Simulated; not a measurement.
# Pb2I2Sc2, a composed functional: a self-consistent calculation at fixed positions

Program: an electronic-structure code (development build), plane waves with its own PAW datasets. The cell is a known structure type with other elements put in, then strained and with its atoms displaced. It was generated, and needn't be a real material.

## Input

Lengths are in Å, energies in eV and positions fractional. Keys for the starting density, mixing and convergence are left out.

```yaml
crystal:
  lattice:
    - [4.415555, -0.006634, 0.010596]
    - [-0.006634, 4.387246, 0.011388]
    - [0.022005, 0.02365, 9.105356]
  atoms:
    - { symbol: Pb, position: [0.240764, 0.261183, 0.161653] }
    - { symbol: Pb, position: [0.745302, 0.736372, 0.816341] }
    - { symbol: I, position: [0.244423, 0.217943, 0.67653] }
    - { symbol: I, position: [0.771316, 0.742045, 0.341844] }
    - { symbol: Sc, position: [0.752891, 0.248314, 0.001496] }
    - { symbol: Sc, position: [0.262155, 0.754585, 0.007819] }
kpoints:
  mp_grid: { grid: [4, 4, 2], shift: [0.5, 0.5, 0.5] }
magnetization:
  spin_polarized: false
scf:
  occupations: { method: fermi_dirac, width: 0.0284 }
  lower_state_search: "off"
hamiltonian:
  pseudopotentials: { kind: paw }
  xc: { exchange: r2scan, correlation: pbe }
basis:
  ecutwfc: 500
```

## Result

- Free energy: -43170.8180 eV per cell, -7195.1363 eV per atom (its zero depends on the PAW datasets)
- Energy extrapolated to zero smearing: -43170.8027 eV per cell
- Valence electrons: 84
- k-points at the start of the run: 16
- Spin: not polarised

Electrons near each atom are the smooth valence density's integral over a sphere (radii in Å: Pb 1.40, I 1.40, Sc 1.40). The spheres may overlap, only waves up to 11 Å⁻¹ are summed, and the values aren't ionic charges.

| Atom | Electrons |
|---|---|
| Pb 1 | 12.42 |
| Pb 2 | 12.26 |
| I 3 | 15.01 |
| I 4 | 15.02 |
| Sc 5 | 9.85 |
| Sc 6 | 9.86 |

Long-wave Fourier components of the smooth valence density, as its integral over the cell times exp(-iG·r), in electrons:

| h k l | d, Å | Re | Im |
|---|---|---|---|
| 0 0 1 | 9.105 | 16.6 | 1.09 |
| 0 0 2 | 4.553 | -8.15 | -1.06 |
| 1 0 0 | 4.415 | 2.01 | -0.03 |
| 0 1 0 | 4.387 | 0.65 | 0.27 |
| 1 0 1 | 3.981 | 2.85 | -4.07 |
| 1 0 -1 | 3.966 | -5.57 | -0.66 |
| 0 1 1 | 3.960 | 3.53 | -0.08 |
| 0 1 -1 | 3.944 | -5.87 | -5.05 |
| 1 0 2 | 3.177 | -32.8 | 0.78 |
| 0 1 2 | 3.167 | -30.5 | -2.06 |
| 1 0 -2 | 3.162 | 30.3 | -0.08 |
| 0 1 -2 | 3.151 | 30.2 | 2.32 |
| 1 -1 0 | 3.117 | 23.1 | -2.59 |
| 1 1 0 | 3.107 | -23.1 | -3.11 |

This state isn't known to be the ground state.
